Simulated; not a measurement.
# Pt4Y2, PBEsol: a self-consistent calculation at fixed positions

Program: an electronic-structure code (development build), plane waves with its own PAW datasets. The cell is a known structure type with other elements put in, at an estimated volume. It was generated, and needn't be a real material.

## Input

Lengths are in Å, energies in eV and positions fractional. Keys for the starting density, mixing and convergence are left out.

```yaml
crystal:
  lattice:
    - [0.0, 3.888641, 3.888641]
    - [3.888641, 0.0, 3.888641]
    - [3.888641, 3.888641, 0.0]
  atoms:
    - { symbol: Pt, position: [0.625, 0.625, 0.625] }
    - { symbol: Pt, position: [0.125, 0.625, 0.625] }
    - { symbol: Pt, position: [0.625, 0.625, 0.125] }
    - { symbol: Pt, position: [0.625, 0.125, 0.625] }
    - { symbol: "Y", position: [0.0, 0.0, 0.0] }
    - { symbol: "Y", position: [0.25, 0.25, 0.25] }
kpoints:
  mp_grid: { grid: [4, 4, 4], shift: [0.0, 0.0, 0.0] }
magnetization:
  spin_polarized: false
scf:
  occupations: { method: fermi_dirac }
  lower_state_search: "off"
hamiltonian:
  pseudopotentials: { kind: paw }
  xc: pbesol
basis:
  ecutwfc: 420
```

## Result

- Free energy: -57131.8837 eV per cell, -9521.9806 eV per atom (its zero depends on the PAW datasets)
- Energy extrapolated to zero smearing: -57131.8294 eV per cell
- Valence electrons: 94
- k-points at the start of the run: 8
- Spin: not polarised

Electrons near each atom are the smooth valence density's integral over a sphere (radii in Å: Pt 1.40, Y 1.40). The spheres may overlap, only waves up to 11 Å⁻¹ are summed, and the values aren't ionic charges.

| Atom | Electrons |
|---|---|
| Pt 1 | 17.02 |
| Pt 2 | 17.02 |
| Pt 3 | 17.02 |
| Pt 4 | 17.02 |
| Y 5 | 8.82 |
| Y 6 | 8.82 |

Long-wave Fourier components of the smooth valence density, as its integral over the cell times exp(-iG·r), in electrons:

| h k l | d, Å | Re | Im |
|---|---|---|---|
| 0 1 0 | 4.490 | -12.6 | 12.6 |
| 1 0 0 | 4.490 | -12.6 | 12.6 |
| 0 0 1 | 4.490 | -12.6 | 12.6 |
| 1 1 1 | 4.490 | -12.6 | -12.6 |
| 1 -1 0 | 2.750 | 9.24 | 0.00 |
| 0 1 -1 | 2.750 | 9.24 | 0.00 |
| 1 0 -1 | 2.750 | 9.24 | 0.00 |
| 1 1 2 | 2.750 | 9.24 | 0.00 |
| 1 2 1 | 2.750 | 9.24 | 0.00 |
| 2 1 1 | 2.750 | 9.24 | 0.00 |
| 1 -1 1 | 2.345 | 15.3 | -15.3 |
| 1 -1 -1 | 2.345 | 15.3 | 15.3 |
| 0 1 2 | 2.345 | 15.3 | 15.3 |
| 0 2 1 | 2.345 | 15.3 | 15.3 |

This state isn't known to be the ground state.
